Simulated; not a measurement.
# BaPtAs2O8, PBE with spin-orbit coupling: a self-consistent calculation at fixed positions

Program: an electronic-structure code (development build), plane waves with its own PAW datasets. The cell is a known structure type with other elements put in, then strained and with its atoms displaced. It was generated, and needn't be a real material.

## Input

Lengths are in Å, energies in eV and positions fractional. Keys for the starting density, mixing and convergence are left out.

```yaml
crystal:
  lattice:
    - [3.98734, 2.592394, 0.035421]
    - [3.951051, -2.535569, 0.07339]
    - [0.502419, 0.061299, -7.674478]
  atoms:
    - { symbol: Ba, position: [0.022856, 7.3e-05, 0.999223] }
    - { symbol: Pt, position: [0.009997, 0.002459, 0.492634] }
    - { symbol: As, position: [0.622846, 0.632038, 0.714875] }
    - { symbol: As, position: [0.376039, 0.334115, 0.285674] }
    - { symbol: O, position: [0.743987, 0.30199, 0.693296] }
    - { symbol: O, position: [0.722024, 0.245818, 0.313357] }
    - { symbol: O, position: [0.253654, 0.692974, 0.320247] }
    - { symbol: O, position: [0.277511, 0.753376, 0.694266] }
    - { symbol: O, position: [0.747238, 0.761627, 0.559878] }
    - { symbol: O, position: [0.244622, 0.219249, 0.4339] }
    - { symbol: O, position: [0.701549, 0.681759, 0.884205] }
    - { symbol: O, position: [0.304524, 0.319593, 0.111642] }
kpoints:
  mp_grid: { grid: [4, 4, 3], shift: [0.5, 0.5, 0.5] }
magnetization:
  noncollinear: true
  spin_orbit: true
scf:
  occupations: { method: fermi_dirac }
hamiltonian:
  pseudopotentials: { kind: paw_fr }
  xc: pbe
basis:
  ecutwfc: 420
```

## Result

- Free energy: -32747.8875 eV per cell, -2728.9906 eV per atom (its zero depends on the PAW datasets)
- Energy extrapolated to zero smearing: -32747.8873 eV per cell
- Valence electrons: 106
- k-points at the start of the run: 24
- Spin: spinor wavefunctions, with every site's spin moment under 0.01 μB

Electrons near each atom are the smooth valence density's integral over a sphere (radii in Å: Ba 1.40, Pt 1.40, As 1.40, O 0.95). The spheres may overlap, only waves up to 11 Å⁻¹ are summed, and the values aren't ionic charges.

| Atom | Electrons |
|---|---|
| Ba 1 | 7.37 |
| Pt 2 | 17.59 |
| As 3 | 21.12 |
| As 4 | 20.56 |
| O 5 | 6.28 |
| O 6 | 6.05 |
| O 7 | 6.04 |
| O 8 | 6.08 |
| O 9 | 6.07 |
| O 10 | 6.30 |
| O 11 | 6.25 |
| O 12 | 6.30 |

Long-wave Fourier components of the smooth valence density, as its integral over the cell times exp(-iG·r), in electrons:

| h k l | d, Å | Re | Im |
|---|---|---|---|
| 0 0 1 | 7.680 | -24.9 | -0.45 |
| 1 0 0 | 4.332 | -3.10 | -1.56 |
| 0 1 0 | 4.279 | -1.12 | -1.54 |
| 1 1 0 | 3.964 | 17.0 | -2.55 |
| 1 0 1 | 3.841 | -31.7 | -0.56 |
| 0 0 2 | 3.840 | -8.45 | 2.56 |
| 0 1 1 | 3.763 | -35.8 | -2.44 |
| 0 1 -1 | 3.714 | 19.7 | 2.75 |
| 1 0 -1 | 3.709 | 19.4 | 0.88 |
| 1 1 1 | 3.599 | 18.8 | 3.00 |
| 1 1 -1 | 3.451 | -39.1 | -0.97 |
| 1 0 2 | 2.934 | 31.0 | -0.06 |
| 0 1 2 | 2.880 | 30.5 | 3.07 |
| 0 1 -2 | 2.837 | 20.7 | -0.56 |

This state isn't known to be the ground state.
